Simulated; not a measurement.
# Ru3Fe, PBEsol: a self-consistent calculation at fixed positions

Program: an electronic-structure code (development build), plane waves with its own PAW datasets. The cell is a known structure type with other elements put in, then strained and with its atoms displaced. It was generated, and needn't be a real material.

## Input

Lengths are in Å, energies in eV and positions fractional. Keys for the starting density, mixing and convergence are left out.

```yaml
crystal:
  lattice:
    - [3.694849, -0.008563, -0.030721]
    - [-0.008563, 3.78774, -0.007551]
    - [-0.030721, -0.007551, 3.7721]
  atoms:
    - { symbol: Ru, position: [0.970354, 0.535422, 0.495516] }
    - { symbol: Ru, position: [0.484986, 0.997294, 0.559126] }
    - { symbol: Ru, position: [0.475012, 0.510168, 0.97561] }
    - { symbol: Fe, position: [0.999004, 0.014668, 0.99899] }
kpoints:
  mp_grid: { grid: [5, 5, 5], shift: [0.0, 0.0, 0.0] }
magnetization:
  spin_polarized: false
scf:
  occupations: { method: tetrahedron }
  lower_state_search: "off"
hamiltonian:
  pseudopotentials: { kind: paw }
  xc: pbesol
basis:
  ecutwfc: 420
```

## Result

- Free energy: -21897.3618 eV per cell, -5474.3405 eV per atom (its zero depends on the PAW datasets)
- Valence electrons: 64
- k-points at the start of the run: 63
- Spin: not polarised

Electrons near each atom are the smooth valence density's integral over a sphere (radii in Å: Ru 1.40, Fe 1.40). The spheres may overlap, only waves up to 11 Å⁻¹ are summed, and the values aren't ionic charges.

| Atom | Electrons |
|---|---|
| Ru 1 | 15.42 |
| Ru 2 | 15.51 |
| Ru 3 | 15.49 |
| Fe 4 | 16.10 |

Long-wave Fourier components of the smooth valence density, as its integral over the cell times exp(-iG·r), in electrons:

| h k l | d, Å | Re | Im |
|---|---|---|---|
| 0 1 0 | 3.788 | 1.59 | 2.30 |
| 0 0 1 | 3.772 | 2.01 | 5.70 |
| 1 0 0 | 3.694 | 1.41 | -0.66 |
| 0 1 -1 | 2.678 | 2.60 | -4.60 |
| 0 1 1 | 2.667 | 2.46 | -0.38 |
| 1 0 -1 | 2.661 | 1.28 | 2.46 |
| 1 -1 0 | 2.651 | 2.57 | -1.14 |
| 1 1 0 | 2.639 | 2.09 | -0.76 |
| 1 0 1 | 2.618 | 2.39 | -6.53 |
| 1 -1 -1 | 2.178 | 27.5 | 6.54 |
| 1 1 -1 | 2.177 | 27.8 | 1.39 |
| 1 -1 1 | 2.160 | 26.9 | 4.15 |
| 1 1 1 | 2.147 | 27.7 | -0.85 |
| 0 2 0 | 1.894 | 22.8 | -4.16 |

This state isn't known to be the ground state.
